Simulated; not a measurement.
# Li2Tm2Cd2, PBE: a self-consistent calculation at fixed positions

Program: an electronic-structure code (development build), plane waves with its own PAW datasets. The cell is a known structure type with other elements put in, at an estimated volume. It was generated, and needn't be a real material.

## Input

Lengths are in Å, energies in eV and positions fractional. Keys for the starting density, mixing and convergence are left out.

```yaml
crystal:
  lattice:
    - [4.42295509, 0.0, 0.0]
    - [0.0, 4.42295509, 0.0]
    - [0.0, 0.0, 7.88887847]
  atoms:
    - { symbol: Li, position: [0.25, 0.25, 0.618] }
    - { symbol: Li, position: [0.75, 0.75, 0.382] }
    - { symbol: Tm, position: [0.25, 0.25, 0.217], spin: 2.0 }
    - { symbol: Tm, position: [0.75, 0.75, 0.783], spin: -2.0 }
    - { symbol: Cd, position: [0.75, 0.25, 0.0] }
    - { symbol: Cd, position: [0.25, 0.75, 0.0] }
kpoints:
  mp_grid: { grid: [4, 4, 3], shift: [0.5, 0.5, 0.0] }
magnetization:
  spin_polarized: true
scf:
  occupations: { method: fermi_dirac }
hamiltonian:
  pseudopotentials: { kind: paw }
  xc: pbe
basis:
  ecutwfc: 420
```

## Result

- Free energy: -42739.6740 eV per cell, -7123.2790 eV per atom (its zero depends on the PAW datasets)
- Energy extrapolated to zero smearing: -42739.4137 eV per cell
- Valence electrons: 92
- k-points at the start of the run: 24 (the crystal's symmetry wasn't imposed)
- Spin: collinear
- Total spin moment of the cell: about 0.0 μB

Electrons near each atom are the smooth valence density's integral over a sphere (radii in Å: Li 1.40, Tm 1.40, Cd 1.40). The spheres may overlap, only waves up to 11 Å⁻¹ are summed, and the values aren't ionic charges. The spin moments are the program's own, from other spheres that don't overlap.

| Atom | Electrons | Spin moment, μB |
|---|---|---|
| Li 1 | 2.44 | 0.00 |
| Li 2 | 2.44 | 0.00 |
| Tm 3 | 20.95 | 1.27 |
| Tm 4 | 20.95 | -1.27 |
| Cd 5 | 18.98 | 0.00 |
| Cd 6 | 18.98 | 0.00 |

Long-wave Fourier components of the smooth valence density, as its integral over the cell times exp(-iG·r), in electrons:

| h k l | d, Å | Re | Im |
|---|---|---|---|
| 0 0 1 | 7.889 | 42.3 | 0.00 |
| 0 0 2 | 3.944 | -0.99 | 0.00 |
| 0 1 1 | 3.858 | -32.0 | 0.00 |
| 0 1 -1 | 3.858 | 32.0 | 0.00 |
| 1 0 1 | 3.858 | -32.0 | 0.00 |
| 1 0 -1 | 3.858 | 32.0 | 0.00 |
| 1 1 0 | 3.127 | -8.22 | 0.00 |
| 1 -1 0 | 3.127 | 8.22 | 0.00 |
| 0 1 2 | 2.944 | -16.2 | 0.00 |
| 0 1 -2 | 2.944 | 16.2 | 0.00 |
| 1 0 2 | 2.944 | -16.2 | 0.00 |
| 1 0 -2 | 2.944 | 16.2 | 0.00 |
| 1 1 1 | 2.907 | 22.3 | 0.00 |
| 1 1 -1 | 2.907 | 22.3 | 0.00 |

This state isn't known to be the ground state. An open f shell has many self-consistent states, and a run often ends in a higher one.
